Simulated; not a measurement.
# Cu2O4Cr2, a composed functional: a self-consistent calculation at fixed positions

Program: an electronic-structure code (development build), plane waves with its own PAW datasets. The cell is strained, with displaced atoms. It was generated, and needn't be a real material.

## Input

Lengths are in Å, energies in eV and positions fractional. Keys for the starting density, mixing and convergence are left out.

```yaml
crystal:
  lattice:
    - [2.820755, -0.091921, -0.066885]
    - [-1.489983, 2.56217, -0.101186]
    - [-0.256384, -0.595896, 12.040935]
  atoms:
    - { symbol: Cu, position: [0.320483, 0.659784, 0.248657] }
    - { symbol: Cu, position: [0.659603, 0.325745, 0.751368] }
    - { symbol: O, position: [0.299692, 0.612091, 0.083629] }
    - { symbol: O, position: [0.639175, 0.332074, 0.595582] }
    - { symbol: O, position: [0.345151, 0.741291, 0.40809] }
    - { symbol: O, position: [0.707795, 0.441145, 0.904695] }
    - { symbol: Cr, position: [0.966748, 0.974892, 0.016939] }
    - { symbol: Cr, position: [0.011254, 0.073355, 0.509364] }
kpoints:
  mp_grid: { grid: [7, 7, 2], shift: [0.5, 0.0, 0.5] }
magnetization:
  spin_polarized: false
scf:
  occupations: { method: cold, width: 0.0132 }
  lower_state_search: "off"
hamiltonian:
  pseudopotentials: { kind: paw }
  xc: { exchange: r2scan, correlation: pbesol }
basis:
  ecutwfc: 500
```

## Result

- Free energy: -22322.2729 eV per cell, -2790.2841 eV per atom (its zero depends on the PAW datasets)
- Energy extrapolated to zero smearing: -22322.2728 eV per cell
- Valence electrons: 90
- k-points at the start of the run: 49
- Spin: not polarised

Electrons near each atom are the smooth valence density's integral over a sphere (radii in Å: Cu 1.40, O 0.95, Cr 1.40). The spheres may overlap, only waves up to 11 Å⁻¹ are summed, and the values aren't ionic charges.

| Atom | Electrons |
|---|---|
| Cu 1 | 18.59 |
| Cu 2 | 18.87 |
| O 3 | 5.94 |
| O 4 | 5.87 |
| O 5 | 5.73 |
| O 6 | 5.74 |
| Cr 7 | 14.96 |
| Cr 8 | 14.45 |

Long-wave Fourier components of the smooth valence density, as its integral over the cell times exp(-iG·r), in electrons:

| h k l | d, Å | Re | Im |
|---|---|---|---|
| 0 0 1 | 11.980 | 0.42 | -0.15 |
| 0 0 2 | 5.990 | -1.70 | -3.68 |
| 0 0 3 | 3.994 | -0.36 | -1.67 |
| 0 0 4 | 2.995 | 34.7 | -6.52 |
| 1 -1 0 | 2.527 | -4.37 | 1.75 |
| 0 1 -1 | 2.502 | -32.6 | 6.44 |
| 0 1 0 | 2.502 | -6.54 | -1.30 |
| 1 -1 1 | 2.477 | 32.2 | -0.32 |
| 1 -1 -1 | 2.468 | -27.1 | -3.09 |
| 0 1 -2 | 2.400 | 26.9 | 1.09 |
| 0 1 1 | 2.399 | 25.5 | 4.48 |
| 0 0 5 | 2.396 | 0.75 | -3.49 |
| 1 0 0 | 2.385 | -3.53 | 0.09 |
| 1 0 -1 | 2.381 | 31.0 | 4.20 |

This state isn't known to be the ground state.
